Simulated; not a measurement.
# Zr2Ti2As2, PBE: a self-consistent calculation at fixed positions

Program: an electronic-structure code (development build), plane waves with its own PAW datasets. The cell matches entry 4000091 of the Crystallography Open Database, at 0.973 times its volume per atom.

## Input

Lengths are in Å, energies in eV and positions fractional. Keys for the starting density, mixing and convergence are left out.

```yaml
crystal:
  lattice:
    - [0.0, 3.758717, 0.0]
    - [3.758717, 0.0, 0.0]
    - [1.879359, 1.879359, -7.334493]
  atoms:
    - { symbol: Zr, position: [0.32097, 0.32097, 0.35806] }
    - { symbol: Zr, position: [0.67903, 0.67903, 0.64194] }
    - { symbol: Ti, position: [0.5, 0.0, 0.0] }
    - { symbol: Ti, position: [0.0, 0.5, 0.0] }
    - { symbol: As, position: [0.13029, 0.13029, 0.73942] }
    - { symbol: As, position: [0.86971, 0.86971, 0.26058] }
kpoints:
  mp_grid: { grid: [5, 5, 3], shift: [0.0, 0.0, 0.0] }
magnetization:
  spin_polarized: false
scf:
  occupations: { method: fermi_dirac }
  lower_state_search: "off"
hamiltonian:
  pseudopotentials: { kind: paw }
  xc: pbe
basis:
  ecutwfc: 420
```

## Result

- Free energy: -23085.2696 eV per cell, -3847.5449 eV per atom (its zero depends on the PAW datasets)
- Energy extrapolated to zero smearing: -23085.2160 eV per cell
- Valence electrons: 78
- k-points at the start of the run: 24
- Spin: not polarised

Electrons near each atom are the smooth valence density's integral over a sphere (radii in Å: Zr 1.40, Ti 1.40, As 1.40). The spheres may overlap, only waves up to 11 Å⁻¹ are summed, and the values aren't ionic charges.

| Atom | Electrons |
|---|---|
| Zr 1 | 10.12 |
| Zr 2 | 10.12 |
| Ti 3 | 11.17 |
| Ti 4 | 11.17 |
| As 5 | 14.51 |
| As 6 | 14.51 |

Long-wave Fourier components of the smooth valence density, as its integral over the cell times exp(-iG·r), in electrons:

| h k l | d, Å | Re | Im |
|---|---|---|---|
| 0 0 1 | 7.335 | 6.83 | 0.00 |
| 0 0 2 | 3.667 | -8.48 | 0.00 |
| 0 1 1 | 3.641 | 9.05 | 0.00 |
| 1 0 1 | 3.641 | 9.05 | 0.00 |
| 0 1 0 | 3.641 | 9.05 | 0.00 |
| 1 0 0 | 3.641 | 9.05 | 0.00 |
| 0 1 2 | 2.980 | -4.18 | 0.00 |
| 0 1 -1 | 2.980 | -4.18 | 0.00 |
| 1 0 2 | 2.980 | -4.18 | 0.00 |
| 1 0 -1 | 2.980 | -4.18 | 0.00 |
| 1 1 1 | 2.658 | 15.5 | 0.00 |
| 1 -1 0 | 2.658 | 15.5 | 0.00 |
| 1 1 0 | 2.499 | -19.3 | 0.00 |
| 1 1 2 | 2.499 | -19.3 | 0.00 |

This state isn't known to be the ground state.
